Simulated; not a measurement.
# CrK3O8, a composed functional +U: a self-consistent calculation at fixed positions

Program: an electronic-structure code (development build), plane waves with its own PAW datasets. The cell matches entry 4320923 of the Crystallography Open Database, at 0.982 times its volume per atom.

## Input

Lengths are in Å, energies in eV and positions fractional. Keys for the starting density, mixing and convergence are left out.

```yaml
crystal:
  lattice:
    - [-3.32718867, 3.32718867, 3.76438543]
    - [3.32718867, -3.32718867, 3.76438543]
    - [3.32718867, 3.32718867, -3.76438543]
  atoms:
    - { symbol: Cr, position: [0.0, 0.0, 0.0] }
    - { symbol: K, position: [0.5, 0.5, 0.0] }
    - { symbol: K, position: [0.75, 0.25, 0.5] }
    - { symbol: K, position: [0.25, 0.75, 0.5] }
    - { symbol: O, position: [0.31733, 0.31733, 0.26966] }
    - { symbol: O, position: [0.68267, 0.95233, 0.0] }
    - { symbol: O, position: [0.04767, 0.04767, 0.73034] }
    - { symbol: O, position: [0.95233, 0.68267, 0.0] }
    - { symbol: O, position: [0.21971, 0.21971, 0.41322] }
    - { symbol: O, position: [0.78029, 0.19351, 0.0] }
    - { symbol: O, position: [0.80649, 0.80649, 0.58678] }
    - { symbol: O, position: [0.19351, 0.78029, 0.0] }
kpoints:
  mp_grid: { grid: [4, 4, 4], shift: [0.0, 0.0, 0.0] }
magnetization:
  spin_polarized: false
scf:
  occupations: { method: tetrahedron }
  lower_state_search: "off"
hamiltonian:
  pseudopotentials: { kind: paw }
  xc:
    exchange: { pbe: { weight: 1.0, kappa: 1.03, mu: 0.1646 } }
    correlation: pbe
  hubbard: { projectors: atomic, sites: [{ species: Cr, l: d, u_eff: 1.57 }] }
basis:
  ecutwfc: 420
```

## Result

- Free energy: -12435.5701 eV per cell, -1036.2975 eV per atom (its zero depends on the PAW datasets)
- Valence electrons: 89
- k-points at the start of the run: 13
- Spin: not polarised

Electrons near each atom are the smooth valence density's integral over a sphere (radii in Å: Cr 1.40, K 1.40, O 0.95). The spheres may overlap, only waves up to 11 Å⁻¹ are summed, and the values aren't ionic charges.

| Atom | Electrons |
|---|---|
| Cr 1 | 15.41 |
| K 2 | 7.87 |
| K 3 | 7.88 |
| K 4 | 7.88 |
| O 5 | 5.73 |
| O 6 | 5.73 |
| O 7 | 5.73 |
| O 8 | 5.73 |
| O 9 | 5.68 |
| O 10 | 5.68 |
| O 11 | 5.68 |
| O 12 | 5.68 |

Eigenvalues of the Hubbard occupation matrices (for one spin):

- Cr 1 3d: 0.50 0.56 0.56 0.58 0.67

Long-wave Fourier components of the smooth valence density, as its integral over the cell times exp(-iG·r), in electrons:

| h k l | d, Å | Re | Im |
|---|---|---|---|
| 0 1 -1 | 4.986 | 16.4 | 0.00 |
| 1 0 0 | 4.986 | 16.4 | 0.00 |
| 0 1 0 | 4.986 | 16.4 | 0.00 |
| 1 0 -1 | 4.986 | 16.4 | 0.00 |
| 0 0 1 | 4.705 | 15.4 | 0.00 |
| 1 -1 0 | 4.705 | 15.4 | 0.00 |
| 1 1 -1 | 3.764 | 10.8 | 0.00 |
| 1 -1 1 | 3.327 | 8.24 | 0.00 |
| 1 -1 -1 | 3.327 | 8.24 | 0.00 |
| 0 2 -1 | 2.939 | 20.1 | -9.55 |
| 1 1 0 | 2.939 | 20.1 | 9.55 |
| 1 1 -2 | 2.939 | 20.1 | 9.55 |
| 2 0 -1 | 2.939 | 20.1 | -9.55 |
| 0 1 1 | 2.768 | -0.24 | 11.8 |

This state isn't known to be the ground state.
